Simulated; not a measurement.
# Na2S2O8, r2SCAN: a self-consistent calculation at fixed positions

Program: an electronic-structure code (development build), plane waves with its own PAW datasets. The cell is strained, with displaced atoms. It was generated, and needn't be a real material.

## Input

Lengths are in Å, energies in eV and positions fractional. Keys for the starting density, mixing and convergence are left out.

```yaml
crystal:
  lattice:
    - [4.771223, -0.03536, -0.00599]
    - [-0.759344, 5.519383, -0.017466]
    - [-1.398982, -1.451446, 5.792122]
  atoms:
    - { symbol: Na, position: [0.054376, 0.308693, 0.201305] }
    - { symbol: Na, position: [0.954003, 0.70272, 0.793714] }
    - { symbol: S, position: [0.579068, 0.776812, 0.238434] }
    - { symbol: S, position: [0.374565, 0.216406, 0.734986] }
    - { symbol: O, position: [0.57278, 0.047501, 0.435173] }
    - { symbol: O, position: [0.405491, 0.968731, 0.569284] }
    - { symbol: O, position: [0.813582, 0.895124, 0.100167] }
    - { symbol: O, position: [0.228326, 0.100633, 0.896583] }
    - { symbol: O, position: [0.306004, 0.649335, 0.155979] }
    - { symbol: O, position: [0.694949, 0.363845, 0.875881] }
    - { symbol: O, position: [0.739472, 0.615738, 0.371509] }
    - { symbol: O, position: [0.239441, 0.352422, 0.615158] }
kpoints:
  mp_grid: { grid: [4, 4, 3], shift: [0.5, 0.5, 0.0] }
magnetization:
  spin_polarized: false
scf:
  occupations: { method: gaussian, width: 0.0101 }
  lower_state_search: "off"
hamiltonian:
  pseudopotentials: { kind: paw }
  xc: r2scan
basis:
  ecutwfc: 500
```

## Result

- Free energy: -9330.9218 eV per cell, -777.5768 eV per atom (its zero depends on the PAW datasets)
- Energy extrapolated to zero smearing: -9330.9218 eV per cell
- Valence electrons: 78
- k-points at the start of the run: 24
- Spin: not polarised

Electrons near each atom are the smooth valence density's integral over a sphere (radii in Å: Na 1.40, S 1.32, O 0.95). The spheres may overlap, only waves up to 11 Å⁻¹ are summed, and the values aren't ionic charges.

| Atom | Electrons |
|---|---|
| Na 1 | 8.36 |
| Na 2 | 8.35 |
| S 3 | 9.17 |
| S 4 | 10.05 |
| O 5 | 5.89 |
| O 6 | 6.03 |
| O 7 | 5.66 |
| O 8 | 5.88 |
| O 9 | 6.18 |
| O 10 | 5.82 |
| O 11 | 5.89 |
| O 12 | 6.23 |

Long-wave Fourier components of the smooth valence density, as its integral over the cell times exp(-iG·r), in electrons:

| h k l | d, Å | Re | Im |
|---|---|---|---|
| 0 0 1 | 5.785 | 2.64 | -0.73 |
| 0 1 0 | 5.341 | 1.33 | -0.72 |
| 1 0 0 | 4.552 | -1.15 | -1.98 |
| 0 1 -1 | 4.523 | -10.9 | -0.64 |
| 1 0 -1 | 4.154 | 4.49 | 0.82 |
| 1 -1 0 | 3.868 | 3.34 | -2.54 |
| 0 1 1 | 3.514 | 3.70 | 2.72 |
| 1 -1 -1 | 3.286 | -18.4 | -0.83 |
| 1 1 -1 | 3.272 | 19.5 | 2.13 |
| 1 0 1 | 3.189 | 16.3 | 1.91 |
| 1 1 0 | 3.166 | -19.3 | -1.35 |
| 1 -1 1 | 3.149 | 28.6 | 0.61 |
| 0 0 2 | 2.893 | -8.31 | -0.73 |
| 0 1 -2 | 2.858 | 11.1 | -1.52 |

This state isn't known to be the ground state.
